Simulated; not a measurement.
# Ca4Ce2, PBE: a self-consistent calculation at fixed positions

Program: an electronic-structure code (development build), plane waves with its own PAW datasets. The cell is a known structure type with other elements put in, then strained and with its atoms displaced. It was generated, and needn't be a real material.

## Input

Lengths are in Å, energies in eV and positions fractional. Keys for the starting density, mixing and convergence are left out.

```yaml
crystal:
  lattice:
    - [0.120984, 4.340381, 4.137768]
    - [3.969026, 0.152968, 4.105784]
    - [3.973601, 4.312972, 0.148393]
  atoms:
    - { symbol: Ca, position: [0.629599, 0.60503, 0.653988] }
    - { symbol: Ca, position: [0.10804, 0.650273, 0.615072] }
    - { symbol: Ca, position: [0.619416, 0.640361, 0.137649] }
    - { symbol: Ca, position: [0.615414, 0.141483, 0.660581] }
    - { symbol: Ce, position: [0.984847, 0.993357, 0.994505] }
    - { symbol: Ce, position: [0.259198, 0.247458, 0.233015] }
kpoints:
  mp_grid: { grid: [4, 4, 4], shift: [0.0, 0.5, 0.5] }
magnetization:
  spin_polarized: false
scf:
  occupations: { method: fermi_dirac }
  lower_state_search: "off"
hamiltonian:
  pseudopotentials: { kind: paw }
  xc: pbe
basis:
  ecutwfc: 420
```

## Result

- Free energy: -20410.0217 eV per cell, -3401.6703 eV per atom (its zero depends on the PAW datasets)
- Energy extrapolated to zero smearing: -20409.7304 eV per cell
- Valence electrons: 64
- k-points at the start of the run: 32
- Spin: not polarised

Electrons near each atom are the smooth valence density's integral over a sphere (radii in Å: Ca 1.40, Ce 1.40). The spheres may overlap, only waves up to 11 Å⁻¹ are summed, and the values aren't ionic charges.

| Atom | Electrons |
|---|---|
| Ca 1 | 8.95 |
| Ca 2 | 8.94 |
| Ca 3 | 8.97 |
| Ca 4 | 8.99 |
| Ce 5 | 9.57 |
| Ce 6 | 9.61 |

Long-wave Fourier components of the smooth valence density, as its integral over the cell times exp(-iG·r), in electrons:

| h k l | d, Å | Re | Im |
|---|---|---|---|
| 1 1 1 | 4.852 | -4.92 | 0.55 |
| 1 0 0 | 4.659 | -3.15 | 3.84 |
| 0 0 1 | 4.624 | -0.38 | 4.36 |
| 0 1 0 | 4.624 | -2.49 | 3.20 |
| 1 0 1 | 4.246 | -3.67 | 0.73 |
| 1 1 0 | 4.043 | 0.87 | 1.29 |
| 0 1 1 | 3.908 | 2.41 | -0.74 |
| 2 1 1 | 2.993 | 8.81 | -0.53 |
| 1 1 2 | 2.919 | 8.15 | 2.07 |
| 0 1 -1 | 2.867 | 8.00 | -0.46 |
| 1 2 1 | 2.851 | 8.32 | 0.88 |
| 1 -1 0 | 2.834 | 8.30 | -2.43 |
| 1 0 -1 | 2.771 | 7.55 | 1.02 |
| 2 1 2 | 2.589 | 10.9 | -8.90 |

This state isn't known to be the ground state.
